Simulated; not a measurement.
# In2Tl2S4, r2SCAN with spin-orbit coupling: a self-consistent calculation at fixed positions

Program: an electronic-structure code (development build), plane waves with its own PAW datasets. The cell is a known structure type with other elements put in, then strained and with its atoms displaced. It was generated, and needn't be a real material.

## Input

Lengths are in Å, energies in eV and positions fractional. Keys for the starting density, mixing and convergence are left out.

```yaml
crystal:
  lattice:
    - [-3.899242, 3.789672, 3.256107]
    - [3.816572, -3.766224, 3.130958]
    - [3.923032, 3.790014, -3.228455]
  atoms:
    - { symbol: In, position: [0.743347, 0.222836, 0.526669] }
    - { symbol: In, position: [0.207503, 0.726103, 0.464267] }
    - { symbol: Tl, position: [0.229732, 0.312634, 0.032212] }
    - { symbol: Tl, position: [0.744538, 0.756617, 0.988586] }
    - { symbol: S, position: [0.70433, 0.215287, 0.860026] }
    - { symbol: S, position: [0.184564, 0.323299, 0.485936] }
    - { symbol: S, position: [0.292627, 0.787156, 0.143293] }
    - { symbol: S, position: [0.834359, 0.713574, 0.545515] }
kpoints:
  mp_grid: { grid: [4, 4, 4], shift: [0.5, 0.5, 0.5] }
magnetization:
  noncollinear: true
  spin_orbit: true
scf:
  occupations: { method: fermi_dirac }
hamiltonian:
  pseudopotentials: { kind: paw_fr }
  xc: r2scan
basis:
  ecutwfc: 500
```

## Result

- Free energy: -37681.0116 eV per cell, -4710.1264 eV per atom (its zero depends on the PAW datasets)
- Energy extrapolated to zero smearing: -37681.0112 eV per cell
- Valence electrons: 76
- k-points at the start of the run: 32
- Spin: spinor wavefunctions, with every site's spin moment under 0.01 μB

Electrons near each atom are the smooth valence density's integral over a sphere (radii in Å: In 1.40, Tl 1.40, S 1.32). The spheres may overlap, only waves up to 11 Å⁻¹ are summed, and the values aren't ionic charges.

| Atom | Electrons |
|---|---|
| In 1 | 11.54 |
| In 2 | 11.53 |
| Tl 3 | 11.30 |
| Tl 4 | 11.22 |
| S 5 | 5.44 |
| S 6 | 5.29 |
| S 7 | 5.41 |
| S 8 | 5.24 |

Long-wave Fourier components of the smooth valence density, as the integral over the cell of the density times exp(-iG·r), in electrons:

| h k l | d, Å | Re | Im |
|---|---|---|---|
| 0 0 1 | 5.432 | -3.43 | -1.06 |
| 1 -1 0 | 5.397 | -4.44 | 6.22 |
| 1 0 -1 | 4.988 | 7.92 | 0.69 |
| 1 0 0 | 4.901 | 4.77 | 0.16 |
| 0 1 -1 | 4.866 | -5.82 | -0.59 |
| 0 1 0 | 4.864 | -4.16 | 1.10 |
| 1 -1 -1 | 3.869 | 22.3 | 4.09 |
| 1 -1 1 | 3.790 | 25.4 | 4.36 |
| 1 1 -1 | 3.193 | -18.4 | -3.80 |
| 1 0 -2 | 3.064 | 6.24 | 0.73 |
| 2 -1 -1 | 3.060 | -2.44 | 1.84 |
| 2 -1 0 | 3.020 | 6.84 | 0.85 |
| 0 1 -2 | 3.015 | -1.66 | 0.11 |
| 0 1 1 | 3.014 | 4.49 | 1.41 |

This state isn't known to be the ground state.
